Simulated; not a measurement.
# Dy2Co4, PBE: a self-consistent calculation at fixed positions

Program: an electronic-structure code (development build), plane waves with its own PAW datasets. The cell is a known structure type with other elements put in, at an estimated volume. It was generated, and needn't be a real material.

## Input

Lengths are in Å, energies in eV and positions fractional. Keys for the starting density, mixing and convergence are left out.

```yaml
crystal:
  lattice:
    - [0.0, 3.687968, 3.687968]
    - [3.687968, 0.0, 3.687968]
    - [3.687968, 3.687968, 0.0]
  atoms:
    - { symbol: Dy, position: [0.0, 0.0, 0.0] }
    - { symbol: Dy, position: [0.25, 0.25, 0.25] }
    - { symbol: Co, position: [0.625, 0.625, 0.625] }
    - { symbol: Co, position: [0.125, 0.625, 0.625] }
    - { symbol: Co, position: [0.625, 0.625, 0.125] }
    - { symbol: Co, position: [0.625, 0.125, 0.625] }
kpoints:
  mp_grid: { grid: [4, 4, 4], shift: [0.0, 0.0, 0.0] }
magnetization:
  spin_polarized: false
scf:
  occupations: { method: fermi_dirac }
  lower_state_search: "off"
hamiltonian:
  pseudopotentials: { kind: paw }
  xc: pbe
basis:
  ecutwfc: 420
```

## Result

- Free energy: -41708.5171 eV per cell, -6951.4195 eV per atom (its zero depends on the PAW datasets)
- Energy extrapolated to zero smearing: -41707.6434 eV per cell
- Valence electrons: 108
- k-points at the start of the run: 8
- Spin: not polarised

Electrons near each atom are the smooth valence density's integral over a sphere (radii in Å: Dy 1.40, Co 1.39). The spheres may overlap, only waves up to 11 Å⁻¹ are summed, and the values aren't ionic charges.

| Atom | Electrons |
|---|---|
| Dy 1 | 18.00 |
| Dy 2 | 18.00 |
| Co 3 | 16.55 |
| Co 4 | 16.55 |
| Co 5 | 16.55 |
| Co 6 | 16.55 |

Long-wave Fourier components of the smooth valence density, as its integral over the cell times exp(-iG·r), in electrons:

| h k l | d, Å | Re | Im |
|---|---|---|---|
| 0 0 1 | 4.258 | -5.05 | 5.05 |
| 0 1 0 | 4.258 | -5.05 | 5.05 |
| 1 0 0 | 4.258 | -5.05 | 5.05 |
| 1 1 1 | 4.258 | -5.05 | -5.05 |
| 0 1 -1 | 2.608 | 22.6 | 0.00 |
| 1 0 -1 | 2.608 | 22.6 | 0.00 |
| 1 1 2 | 2.608 | 22.6 | 0.00 |
| 1 2 1 | 2.608 | 22.6 | 0.00 |
| 1 -1 0 | 2.608 | 22.6 | 0.00 |
| 2 1 1 | 2.608 | 22.6 | 0.00 |
| 0 1 2 | 2.224 | 24.5 | 24.5 |
| 0 2 1 | 2.224 | 24.5 | 24.5 |
| 1 0 2 | 2.224 | 24.5 | 24.5 |
| 1 1 -1 | 2.224 | 24.5 | -24.5 |

This state isn't known to be the ground state.
